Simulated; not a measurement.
# Sc2Mn4, r2SCAN: a self-consistent calculation at fixed positions

Program: an electronic-structure code (development build), plane waves with its own PAW datasets. The cell is a known structure type with other elements put in, at an estimated volume. It was generated, and needn't be a real material.

## Input

Lengths are in Å, energies in eV and positions fractional. Keys for the starting density, mixing and convergence are left out.

```yaml
crystal:
  lattice:
    - [0.0, 3.515406, 3.515406]
    - [3.515406, 0.0, 3.515406]
    - [3.515406, 3.515406, 0.0]
  atoms:
    - { symbol: Sc, position: [0.0, 0.0, 0.0] }
    - { symbol: Sc, position: [0.25, 0.25, 0.25] }
    - { symbol: Mn, position: [0.625, 0.625, 0.625] }
    - { symbol: Mn, position: [0.125, 0.625, 0.625] }
    - { symbol: Mn, position: [0.625, 0.625, 0.125] }
    - { symbol: Mn, position: [0.625, 0.125, 0.625] }
kpoints:
  mp_grid: { grid: [5, 5, 5], shift: [0.0, 0.0, 0.0] }
magnetization:
  spin_polarized: false
scf:
  occupations: { method: methfessel_paxton, width: 0.2863 }
  lower_state_search: "off"
hamiltonian:
  pseudopotentials: { kind: paw }
  xc: r2scan
basis:
  ecutwfc: 500
```

## Result

- Free energy: -19895.8002 eV per cell, -3315.9667 eV per atom (its zero depends on the PAW datasets)
- Energy extrapolated to zero smearing: -19895.7887 eV per cell
- Valence electrons: 82
- k-points at the start of the run: 10
- Spin: not polarised

Electrons near each atom are the smooth valence density's integral over a sphere (radii in Å: Sc 1.40, Mn 1.40). The spheres may overlap, only waves up to 11 Å⁻¹ are summed, and the values aren't ionic charges.

| Atom | Electrons |
|---|---|
| Sc 1 | 9.67 |
| Sc 2 | 9.67 |
| Mn 3 | 14.87 |
| Mn 4 | 14.87 |
| Mn 5 | 14.87 |
| Mn 6 | 14.87 |

Long-wave Fourier components of the smooth valence density, as the integral over the cell of the density times exp(-iG·r), in electrons:

| h k l | d, Å | Re | Im |
|---|---|---|---|
| 0 0 1 | 4.059 | -9.29 | 9.29 |
| 0 1 0 | 4.059 | -9.29 | 9.29 |
| 1 0 0 | 4.059 | -9.29 | 9.29 |
| 1 1 1 | 4.059 | -9.29 | -9.29 |
| 0 1 -1 | 2.486 | 10.5 | 0.00 |
| 1 0 -1 | 2.486 | 10.5 | 0.00 |
| 1 1 2 | 2.486 | 10.5 | 0.00 |
| 1 2 1 | 2.486 | 10.5 | 0.00 |
| 1 -1 0 | 2.486 | 10.5 | 0.00 |
| 2 1 1 | 2.486 | 10.5 | 0.00 |
| 1 2 2 | 2.120 | 15.5 | -15.5 |
| 2 1 2 | 2.120 | 15.5 | -15.5 |
| 0 1 2 | 2.120 | 15.5 | 15.5 |
| 0 2 1 | 2.120 | 15.5 | 15.5 |

This state isn't known to be the ground state. Spin polarisation was switched off, and a magnetic state may lie much lower.
